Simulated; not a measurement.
# P4Sb4Sm2, PBE: a self-consistent calculation at fixed positions

Program: an electronic-structure code (development build), plane waves with its own PAW datasets. The cell is a slab in vacuum. It was generated, and needn't be a real material.

## Input

Lengths are in Å, energies in eV and positions fractional. Keys for the starting density, mixing and convergence are left out.

```yaml
crystal:
  lattice:
    - [15.010546, 0.0, 0.0]
    - [0.720328, 4.531729, 0.0]
    - [0.0, 0.0, 12.765649]
  atoms:
    - { symbol: P, position: [0.04875, 0.417762, 0.073663] }
    - { symbol: P, position: [0.586483, 0.714742, 0.244359] }
    - { symbol: P, position: [0.29485, 0.828722, 0.128353] }
    - { symbol: P, position: [0.822995, 0.066014, 0.279432] }
    - { symbol: Sb, position: [0.229244, 0.368083, 0.046755] }
    - { symbol: Sb, position: [0.738563, 0.621791, 0.182305] }
    - { symbol: Sb, position: [0.575664, 0.746554, 0.022809] }
    - { symbol: Sb, position: [0.121287, 0.924493, 0.187411] }
    - { symbol: Sm, position: [0.890199, 0.018815, 0.025008] }
    - { symbol: Sm, position: [0.428773, 0.302495, 0.190561] }
kpoints:
  mp_grid: { grid: [2, 4, 1], shift: [0.5, 0.0, 0.0] }
magnetization:
  spin_polarized: false
scf:
  occupations: { method: fermi_dirac }
  lower_state_search: "off"
hamiltonian:
  pseudopotentials: { kind: paw }
  xc: pbe
basis:
  ecutwfc: 420
```

## Result

- Free energy: -45436.5764 eV per cell, -4543.6576 eV per atom (its zero depends on the PAW datasets)
- Energy extrapolated to zero smearing: -45435.5876 eV per cell
- Valence electrons: 112
- k-points at the start of the run: 4
- Spin: not polarised

Electrons near each atom are the smooth valence density's integral over a sphere (radii in Å: P 1.39, Sb 1.40, Sm 1.40). The spheres may overlap, only waves up to 11 Å⁻¹ are summed, and the values aren't ionic charges.

| Atom | Electrons |
|---|---|
| P 1 | 4.21 |
| P 2 | 4.32 |
| P 3 | 4.39 |
| P 4 | 4.00 |
| Sb 5 | 13.00 |
| Sb 6 | 13.01 |
| Sb 7 | 12.89 |
| Sb 8 | 12.90 |
| Sm 9 | 13.59 |
| Sm 10 | 13.59 |

Long-wave Fourier components of the smooth valence density, as its integral over the cell times exp(-iG·r), in electrons:

| h k l | d, Å | Re | Im |
|---|---|---|---|
| 1 0 0 | 14.824 | -2.36 | 0.63 |
| 0 0 1 | 12.766 | 67.1 | -64.4 |
| 1 0 1 | 9.673 | 0.59 | 1.04 |
| 1 0 -1 | 9.673 | 2.45 | -7.20 |
| 2 0 0 | 7.412 | -7.11 | -6.04 |
| 2 0 1 | 6.410 | -7.00 | 3.01 |
| 2 0 -1 | 6.410 | 1.41 | -11.0 |
| 0 0 2 | 6.383 | 3.04 | -49.5 |
| 1 0 2 | 5.862 | -2.21 | -0.38 |
| 1 0 -2 | 5.862 | 15.7 | -1.13 |
| 3 0 0 | 4.941 | -18.4 | 3.65 |
| 2 0 2 | 4.837 | -1.32 | 7.87 |
| 2 0 -2 | 4.837 | 7.77 | -5.52 |
| 3 0 1 | 4.608 | -29.3 | 29.0 |

This state isn't known to be the ground state.
